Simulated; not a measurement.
# O8Cd4Sn2, PBE: a self-consistent calculation at fixed positions

Program: an electronic-structure code (development build), plane waves with its own PAW datasets. The cell is disordered. It was generated, and needn't be a real material.

## Input

Lengths are in Å, energies in eV and positions fractional. Keys for the starting density, mixing and convergence are left out.

```yaml
crystal:
  lattice:
    - [5.716254, 0.075698, -0.773829]
    - [-0.795818, 4.730681, -0.144519]
    - [0.846013, 0.075566, 6.572558]
  atoms:
    - { symbol: O, position: [0.463334, 0.168334, 0.792465] }
    - { symbol: O, position: [0.949432, 0.999151, 0.740556] }
    - { symbol: O, position: [0.734662, 0.631357, 0.110024] }
    - { symbol: O, position: [0.953314, 0.694731, 0.307717] }
    - { symbol: Cd, position: [0.239909, 0.846359, 0.555002] }
    - { symbol: Cd, position: [0.999336, 0.080592, 0.079823] }
    - { symbol: Cd, position: [0.579393, 0.064107, 0.278441] }
    - { symbol: Cd, position: [0.343273, 0.52035, 0.208556] }
    - { symbol: Sn, position: [0.606462, 0.719266, 0.793753] }
    - { symbol: Sn, position: [0.992556, 0.300217, 0.483509] }
    - { symbol: O, position: [0.275204, 0.873692, 0.907432] }
    - { symbol: O, position: [0.974341, 0.58742, 0.770361] }
    - { symbol: O, position: [0.753767, 0.325824, 0.890349] }
    - { symbol: O, position: [0.645803, 0.495755, 0.476613] }
kpoints:
  mp_grid: { grid: [3, 4, 3], shift: [0.5, 0.5, 0.0] }
magnetization:
  spin_polarized: false
scf:
  occupations: { method: fermi_dirac }
  lower_state_search: "off"
hamiltonian:
  pseudopotentials: { kind: paw }
  xc: pbe
basis:
  ecutwfc: 420
```

## Result

- Free energy: -49582.6234 eV per cell, -3541.6160 eV per atom (its zero depends on the PAW datasets)
- Energy extrapolated to zero smearing: -49582.5287 eV per cell
- Valence electrons: 156
- k-points at the start of the run: 18
- Spin: not polarised

Electrons near each atom are the smooth valence density's integral over a sphere (radii in Å: O 0.95, Cd 1.40, Sn 1.40). The spheres may overlap, only waves up to 11 Å⁻¹ are summed, and the values aren't ionic charges.

| Atom | Electrons |
|---|---|
| O 1 | 5.40 |
| O 2 | 5.57 |
| O 3 | 5.46 |
| O 4 | 5.48 |
| Cd 5 | 18.94 |
| Cd 6 | 18.80 |
| Cd 7 | 18.79 |
| Cd 8 | 18.78 |
| Sn 9 | 12.17 |
| Sn 10 | 12.29 |
| O 11 | 5.47 |
| O 12 | 5.47 |
| O 13 | 5.40 |
| O 14 | 5.50 |

Long-wave Fourier components of the smooth valence density, as its integral over the cell times exp(-iG·r), in electrons:

| h k l | d, Å | Re | Im |
|---|---|---|---|
| 0 0 1 | 6.622 | -0.91 | -13.9 |
| 1 0 0 | 5.705 | 2.05 | -3.11 |
| 0 1 0 | 4.743 | 11.4 | 7.56 |
| 1 0 -1 | 4.349 | 3.02 | 3.10 |
| 1 0 1 | 4.296 | -2.00 | 17.5 |
| 1 -1 0 | 3.945 | -5.51 | 5.22 |
| 0 1 -1 | 3.933 | 16.6 | -9.07 |
| 0 1 1 | 3.783 | -9.26 | -1.26 |
| 1 -1 1 | 3.428 | 41.4 | 6.16 |
| 1 1 0 | 3.408 | 20.1 | -11.4 |
| 1 -1 -1 | 3.351 | 5.90 | 11.5 |
| 0 0 2 | 3.311 | -14.5 | -5.16 |
| 1 1 -1 | 3.077 | -19.7 | 3.87 |
| 1 1 1 | 2.986 | 27.0 | 3.05 |

This state isn't known to be the ground state.
